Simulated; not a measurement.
# Al8Ti4, PBE: a self-consistent calculation at fixed positions

Program: an electronic-structure code (development build), plane waves with its own PAW datasets. The cell is a slab in vacuum. It was generated, and needn't be a real material.

## Input

Lengths are in Å, energies in eV and positions fractional. Keys for the starting density, mixing and convergence are left out.

```yaml
crystal:
  lattice:
    - [4.080352, 0.0, 0.0]
    - [0.023256, -8.623837, 0.0]
    - [0.0, 0.0, 15.063032]
  atoms:
    - { symbol: Al, position: [0.98087, 0.90005, 0.055397] }
    - { symbol: Al, position: [0.955278, 0.576402, 0.263786] }
    - { symbol: Al, position: [0.515433, 0.092241, 0.158308] }
    - { symbol: Al, position: [0.501359, 0.767098, 0.360347] }
    - { symbol: Al, position: [0.534504, 0.398652, 0.145273] }
    - { symbol: Al, position: [0.502956, 0.086739, 0.330561] }
    - { symbol: Ti, position: [0.011182, 0.567456, 0.070571] }
    - { symbol: Ti, position: [0.991867, 0.284516, 0.261611] }
    - { symbol: Ti, position: [0.994931, 0.225035, 0.055799] }
    - { symbol: Ti, position: [0.981815, 0.897216, 0.229009] }
    - { symbol: Al, position: [0.481255, 0.753557, 0.150376] }
    - { symbol: Al, position: [0.506606, 0.425879, 0.329443] }
kpoints:
  mp_grid: { grid: [5, 2, 1], shift: [0.0, 0.5, 0.0] }
magnetization:
  spin_polarized: false
scf:
  occupations: { method: fermi_dirac, width: 0.0554 }
  lower_state_search: "off"
hamiltonian:
  pseudopotentials: { kind: paw }
  xc: pbe
basis:
  ecutwfc: 420
```

## Result

- Free energy: -14294.1927 eV per cell, -1191.1827 eV per atom (its zero depends on the PAW datasets)
- Energy extrapolated to zero smearing: -14294.1243 eV per cell
- Valence electrons: 72
- k-points at the start of the run: 5
- Spin: not polarised

Electrons near each atom are the smooth valence density's integral over a sphere (radii in Å: Al 1.40, Ti 1.40). The spheres may overlap, only waves up to 11 Å⁻¹ are summed, and the values aren't ionic charges.

| Atom | Electrons |
|---|---|
| Al 1 | 2.00 |
| Al 2 | 2.22 |
| Al 3 | 2.20 |
| Al 4 | 1.78 |
| Al 5 | 2.22 |
| Al 6 | 1.95 |
| Ti 7 | 10.66 |
| Ti 8 | 10.93 |
| Ti 9 | 10.64 |
| Ti 10 | 10.85 |
| Al 11 | 2.16 |
| Al 12 | 2.18 |

Long-wave Fourier components of the smooth valence density, as its integral over the cell times exp(-iG·r), in electrons:

| h k l | d, Å | Re | Im |
|---|---|---|---|
| 0 0 1 | 15.063 | 25.1 | -50.1 |
| 0 1 0 | 8.624 | -1.75 | -8.27 |
| 0 0 2 | 7.532 | -12.0 | -18.4 |
| 0 1 1 | 7.484 | -9.13 | -5.15 |
| 0 1 -1 | 7.484 | 0.72 | -2.25 |
| 0 1 2 | 5.673 | -7.95 | 2.32 |
| 0 1 -2 | 5.673 | -7.36 | -2.92 |
| 0 0 3 | 5.021 | 6.47 | -1.30 |
| 0 1 3 | 4.339 | -4.25 | 2.85 |
| 0 1 -3 | 4.339 | -4.45 | -16.8 |
| 0 2 0 | 4.312 | -7.41 | 3.71 |
| 0 2 1 | 4.145 | 6.55 | -1.09 |
| 0 2 -1 | 4.145 | -9.56 | -11.7 |
| 1 0 0 | 4.080 | 30.6 | 2.06 |

This state isn't known to be the ground state.
